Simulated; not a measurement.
# Ga4Cu2, a composed functional: a self-consistent calculation at fixed positions

Program: an electronic-structure code (development build), plane waves with its own PAW datasets. The cell is strained, with displaced atoms. It was generated, and needn't be a real material.

## Input

Lengths are in Å, energies in eV and positions fractional. Keys for the starting density, mixing and convergence are left out.

```yaml
crystal:
  lattice:
    - [5.633932, -0.164556, 0.125277]
    - [-0.082278, 2.946121, -0.016141]
    - [0.129239, -0.033303, 5.653858]
  atoms:
    - { symbol: Ga, position: [0.252382, 0.490017, 0.306271] }
    - { symbol: Ga, position: [0.748797, 0.520722, 0.307335] }
    - { symbol: Ga, position: [0.259316, 0.475741, 0.708437] }
    - { symbol: Ga, position: [0.752434, 0.47696, 0.690337] }
    - { symbol: Cu, position: [0.010901, 0.017021, 0.003081], spin: 1.0 }
    - { symbol: Cu, position: [0.495507, 0.997841, 0.012246], spin: 1.0 }
kpoints:
  mp_grid: { grid: [2, 4, 2], shift: [0, 0, 0] }
magnetization:
  spin_polarized: true
scf:
  occupations: { method: fermi_dirac }
hamiltonian:
  pseudopotentials: { kind: paw }
  xc:
    exchange: pbe
    correlation: pbe
    exx: { coeff: 0.495, omega: 0.314 }
basis:
  ecutwfc: 420
```

## Result

The hybrid ran on the mesh above. Its free energy and density were then corrected to a 3×6×3 mesh, by adding the change that a PBE run showed between the two meshes.

- Free energy: -28382.4347 eV per cell, -4730.4058 eV per atom (its zero depends on the PAW datasets)
- Valence electrons: 90
- k-points at the start of the run: 12
- Spin: collinear, with every site's spin moment under 0.01 μB

Electrons near each atom are the smooth valence density's integral over a sphere (radii in Å: Ga 1.40, Cu 1.40). The spheres may overlap, only waves up to 11 Å⁻¹ are summed, and the values aren't ionic charges.

| Atom | Electrons |
|---|---|
| Ga 1 | 12.13 |
| Ga 2 | 12.18 |
| Ga 3 | 12.14 |
| Ga 4 | 12.13 |
| Cu 5 | 18.67 |
| Cu 6 | 18.71 |

Long-wave Fourier components of the smooth valence density, as its integral over the cell times exp(-iG·r), in electrons:

| h k l | d, Å | Re | Im |
|---|---|---|---|
| 0 0 1 | 5.649 | 19.7 | -1.42 |
| 1 0 0 | 5.623 | -0.79 | -1.68 |
| 1 0 1 | 4.077 | 0.48 | -2.06 |
| 1 0 -1 | 3.899 | -0.09 | -3.45 |
| 0 1 0 | 2.942 | -6.65 | -3.43 |
| 0 0 2 | 2.825 | 1.19 | -1.61 |
| 2 0 0 | 2.811 | -6.65 | 0.28 |
| 1 -1 0 | 2.670 | 2.25 | 0.31 |
| 0 1 -1 | 2.620 | 35.5 | 0.70 |
| 0 1 1 | 2.600 | 41.1 | -2.13 |
| 1 0 2 | 2.571 | 1.93 | 1.48 |
| 2 0 1 | 2.563 | 36.9 | -2.91 |
| 1 1 0 | 2.548 | -1.31 | -2.86 |
| 1 0 -2 | 2.480 | -0.71 | -1.68 |

This state isn't known to be the ground state.
